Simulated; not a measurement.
# MnGa6Gd2, PBE: a self-consistent calculation at fixed positions

Program: an electronic-structure code (development build), plane waves with its own PAW datasets. The cell is strained, with displaced atoms. It was generated, and needn't be a real material.

## Input

Lengths are in Å, energies in eV and positions fractional. Keys for the starting density, mixing and convergence are left out.

```yaml
crystal:
  lattice:
    - [0.045025, 4.488078, 4.36083]
    - [4.395877, 0.07916, 4.326695]
    - [4.45226, 4.510326, 0.022777]
  atoms:
    - { symbol: Mn, position: [0.477955, 0.504667, 0.51247] }
    - { symbol: Ga, position: [0.800264, 0.193145, 0.227224] }
    - { symbol: Ga, position: [0.2196, 0.760458, 0.242064] }
    - { symbol: Ga, position: [0.169871, 0.849895, 0.769401] }
    - { symbol: Ga, position: [0.771684, 0.186799, 0.807826] }
    - { symbol: Ga, position: [0.182087, 0.213425, 0.770987] }
    - { symbol: Ga, position: [0.780573, 0.722681, 0.247093] }
    - { symbol: Gd, position: [0.243159, 0.257869, 0.299802] }
    - { symbol: Gd, position: [0.705852, 0.757116, 0.757835] }
kpoints:
  mp_grid: { grid: [4, 4, 4], shift: [0.5, 0.5, 0.0] }
magnetization:
  spin_polarized: false
scf:
  occupations: { method: fermi_dirac }
  lower_state_search: "off"
hamiltonian:
  pseudopotentials: { kind: paw }
  xc: pbe
basis:
  ecutwfc: 420
```

## Result

- Free energy: -45249.7921 eV per cell, -5027.7547 eV per atom (its zero depends on the PAW datasets)
- Energy extrapolated to zero smearing: -45248.9221 eV per cell
- Valence electrons: 129
- k-points at the start of the run: 32
- Spin: not polarised

Electrons near each atom are the smooth valence density's integral over a sphere (radii in Å: Mn 1.40, Ga 1.40, Gd 1.40). The spheres may overlap, only waves up to 11 Å⁻¹ are summed, and the values aren't ionic charges.

| Atom | Electrons |
|---|---|
| Mn 1 | 14.57 |
| Ga 2 | 12.09 |
| Ga 3 | 12.14 |
| Ga 4 | 12.38 |
| Ga 5 | 12.25 |
| Ga 6 | 12.38 |
| Ga 7 | 12.16 |
| Gd 8 | 15.97 |
| Gd 9 | 15.92 |

Long-wave Fourier components of the smooth valence density, as its integral over the cell times exp(-iG·r), in electrons:

| h k l | d, Å | Re | Im |
|---|---|---|---|
| 1 1 1 | 5.133 | 7.72 | 0.60 |
| 0 0 1 | 5.097 | -7.69 | 0.96 |
| 1 0 0 | 5.065 | 3.02 | -0.65 |
| 0 1 0 | 5.012 | 3.07 | -0.08 |
| 1 0 1 | 4.458 | 7.76 | 7.38 |
| 0 1 1 | 4.401 | 11.7 | 10.2 |
| 1 1 0 | 4.332 | 8.91 | -4.77 |
| 1 1 2 | 3.168 | 13.4 | 0.67 |
| 2 1 1 | 3.127 | 16.7 | -2.12 |
| 1 -1 0 | 3.097 | 21.1 | 4.48 |
| 1 0 -1 | 3.092 | 16.1 | 8.59 |
| 0 1 -1 | 3.087 | 15.1 | -9.19 |
| 1 2 1 | 3.083 | 19.6 | -4.28 |
| 2 1 2 | 2.704 | -20.4 | 3.20 |

This state isn't known to be the ground state.
